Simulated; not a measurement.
# Au4Sr2O8, r2SCAN: a self-consistent calculation at fixed positions

Program: an electronic-structure code (development build), plane waves with its own PAW datasets. The cell is a slab in vacuum. It was generated, and needn't be a real material.

## Input

Lengths are in Å, energies in eV and positions fractional. Keys for the starting density, mixing and convergence are left out.

```yaml
crystal:
  lattice:
    - [6.870771, 0.0, 0.0]
    - [3.194564, -5.618899, 0.0]
    - [0.0, 0.0, 13.11938]
  atoms:
    - { symbol: Au, position: [0.134597, 0.297042, 0.308506] }
    - { symbol: Au, position: [0.385401, 0.431244, 0.110919] }
    - { symbol: Au, position: [0.874425, 0.428943, 0.11544] }
    - { symbol: Au, position: [0.39417, 0.901334, 0.100637] }
    - { symbol: Sr, position: [0.823401, 0.940298, 0.258761] }
    - { symbol: Sr, position: [0.464963, 0.621133, 0.364797] }
    - { symbol: O, position: [0.415855, 0.297362, 0.251521] }
    - { symbol: O, position: [0.709774, 0.235946, 0.093872] }
    - { symbol: O, position: [0.122868, 0.167849, 0.019717] }
    - { symbol: O, position: [0.102686, 0.573284, 0.389385] }
    - { symbol: O, position: [0.879417, 0.28261, 0.380798] }
    - { symbol: O, position: [0.049841, 0.62692, 0.125583] }
    - { symbol: O, position: [0.619514, 0.702553, 0.190359] }
    - { symbol: O, position: [0.194314, 0.002102, 0.235882] }
kpoints:
  mp_grid: { grid: [3, 3, 1], shift: [0.5, 0.0, 0.0] }
magnetization:
  spin_polarized: false
scf:
  occupations: { method: fermi_dirac, width: 0.0962 }
  lower_state_search: "off"
hamiltonian:
  pseudopotentials: { kind: paw }
  xc: r2scan
basis:
  ecutwfc: 500
```

## Result

- Free energy: -64300.6668 eV per cell, -4592.9048 eV per atom (its zero depends on the PAW datasets)
- Energy extrapolated to zero smearing: -64300.5425 eV per cell
- Valence electrons: 144
- k-points at the start of the run: 5
- Spin: not polarised

Electrons near each atom are the smooth valence density's integral over a sphere (radii in Å: Au 1.40, Sr 1.40, O 0.95). The spheres may overlap, only waves up to 11 Å⁻¹ are summed, and the values aren't ionic charges.

| Atom | Electrons |
|---|---|
| Au 1 | 18.12 |
| Au 2 | 18.01 |
| Au 3 | 17.90 |
| Au 4 | 18.02 |
| Sr 5 | 7.97 |
| Sr 6 | 7.93 |
| O 7 | 5.62 |
| O 8 | 5.60 |
| O 9 | 5.47 |
| O 10 | 5.55 |
| O 11 | 5.53 |
| O 12 | 5.58 |
| O 13 | 5.75 |
| O 14 | 5.59 |

Long-wave Fourier components of the smooth valence density, as the integral over the cell of the density times exp(-iG·r), in electrons:

| h k l | d, Å | Re | Im |
|---|---|---|---|
| 0 0 1 | 13.119 | 38.3 | -102 |
| 0 0 2 | 6.560 | -17.9 | -35.0 |
| 1 0 0 | 5.973 | 3.39 | -20.4 |
| 1 1 0 | 5.750 | -11.0 | -22.3 |
| 0 1 0 | 5.619 | -23.9 | -21.6 |
| 1 0 1 | 5.436 | -25.2 | -5.03 |
| 1 0 -1 | 5.436 | 1.95 | 0.21 |
| 1 1 1 | 5.266 | -13.1 | -0.59 |
| 1 1 -1 | 5.266 | 10.7 | -21.2 |
| 0 1 1 | 5.165 | -15.7 | 13.2 |
| 0 1 -1 | 5.165 | 13.0 | -19.4 |
| 1 0 2 | 4.416 | 0.31 | 20.4 |
| 1 0 -2 | 4.416 | -7.03 | -15.7 |
| 0 0 3 | 4.373 | -0.79 | -36.2 |

This state isn't known to be the ground state.
